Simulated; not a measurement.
# In2Cl2O8, BLYP with spin-orbit coupling: a self-consistent calculation at fixed positions

Program: an electronic-structure code (development build), plane waves with its own PAW datasets. The cell is a known structure type with other elements put in, then strained and with its atoms displaced. It was generated, and needn't be a real material.

## Input

Lengths are in Å, energies in eV and positions fractional. Keys for the starting density, mixing and convergence are left out.

```yaml
crystal:
  lattice:
    - [5.174968, 0.002929, 0.005852]
    - [0.003286, 5.835509, 0.006909]
    - [-0.090434, 0.005734, 4.887517]
  atoms:
    - { symbol: In, position: [0.235, 0.311974, 0.498586] }
    - { symbol: In, position: [0.756248, 0.671497, 0.508249] }
    - { symbol: Cl, position: [0.239709, 0.83625, 0.988666] }
    - { symbol: Cl, position: [0.752194, 0.163478, 0.99921] }
    - { symbol: O, position: [0.909231, 0.408236, 0.236934] }
    - { symbol: O, position: [0.572455, 0.400474, 0.716576] }
    - { symbol: O, position: [0.109355, 0.617952, 0.75403] }
    - { symbol: O, position: [0.404373, 0.615441, 0.256208] }
    - { symbol: O, position: [0.440109, 0.096209, 0.216196] }
    - { symbol: O, position: [0.058121, 0.07091, 0.787686] }
    - { symbol: O, position: [0.576039, 0.875682, 0.79467] }
    - { symbol: O, position: [0.955775, 0.892715, 0.214737] }
kpoints:
  mp_grid: { grid: [4, 3, 4], shift: [0.5, 0.0, 0.0] }
magnetization:
  noncollinear: true
  spin_orbit: true
scf:
  occupations: { method: fermi_dirac, width: 0.0119 }
hamiltonian:
  pseudopotentials: { kind: paw_fr }
  xc: blyp
basis:
  ecutwfc: 420
```

## Result

- Free energy: -17933.1085 eV per cell, -1494.4257 eV per atom (its zero depends on the PAW datasets)
- Energy extrapolated to zero smearing: -17933.1085 eV per cell
- Valence electrons: 88
- k-points at the start of the run: 24
- Spin: spinor wavefunctions, with every site's spin moment under 0.01 μB

Electrons near each atom are the smooth valence density's integral over a sphere (radii in Å: In 1.40, Cl 1.28, O 0.95). The spheres may overlap, only waves up to 11 Å⁻¹ are summed, and the values aren't ionic charges.

| Atom | Electrons |
|---|---|
| In 1 | 11.51 |
| In 2 | 11.62 |
| Cl 3 | 6.37 |
| Cl 4 | 6.02 |
| O 5 | 5.53 |
| O 6 | 5.55 |
| O 7 | 5.59 |
| O 8 | 5.51 |
| O 9 | 5.51 |
| O 10 | 5.57 |
| O 11 | 5.53 |
| O 12 | 5.53 |

Long-wave Fourier components of the smooth valence density, as its integral over the cell times exp(-iG·r), in electrons:

| h k l | d, Å | Re | Im |
|---|---|---|---|
| 0 1 0 | 5.835 | -3.22 | 2.52 |
| 1 0 0 | 5.174 | 1.46 | -1.06 |
| 0 0 1 | 4.888 | -5.81 | 0.58 |
| 1 1 0 | 3.874 | -5.46 | -0.41 |
| 1 -1 0 | 3.869 | 7.49 | -1.23 |
| 0 1 1 | 3.751 | 14.2 | 1.46 |
| 0 1 -1 | 3.743 | 17.4 | 1.02 |
| 1 0 -1 | 3.584 | 0.96 | 0.42 |
| 1 0 1 | 3.523 | 0.24 | -0.48 |
| 1 -1 -1 | 3.055 | -17.5 | -1.48 |
| 1 1 -1 | 3.053 | 18.1 | -0.83 |
| 1 1 1 | 3.019 | 16.6 | 2.39 |
| 1 -1 1 | 3.012 | -19.0 | 3.47 |
| 0 2 0 | 2.918 | -2.72 | -0.39 |

This state isn't known to be the ground state.
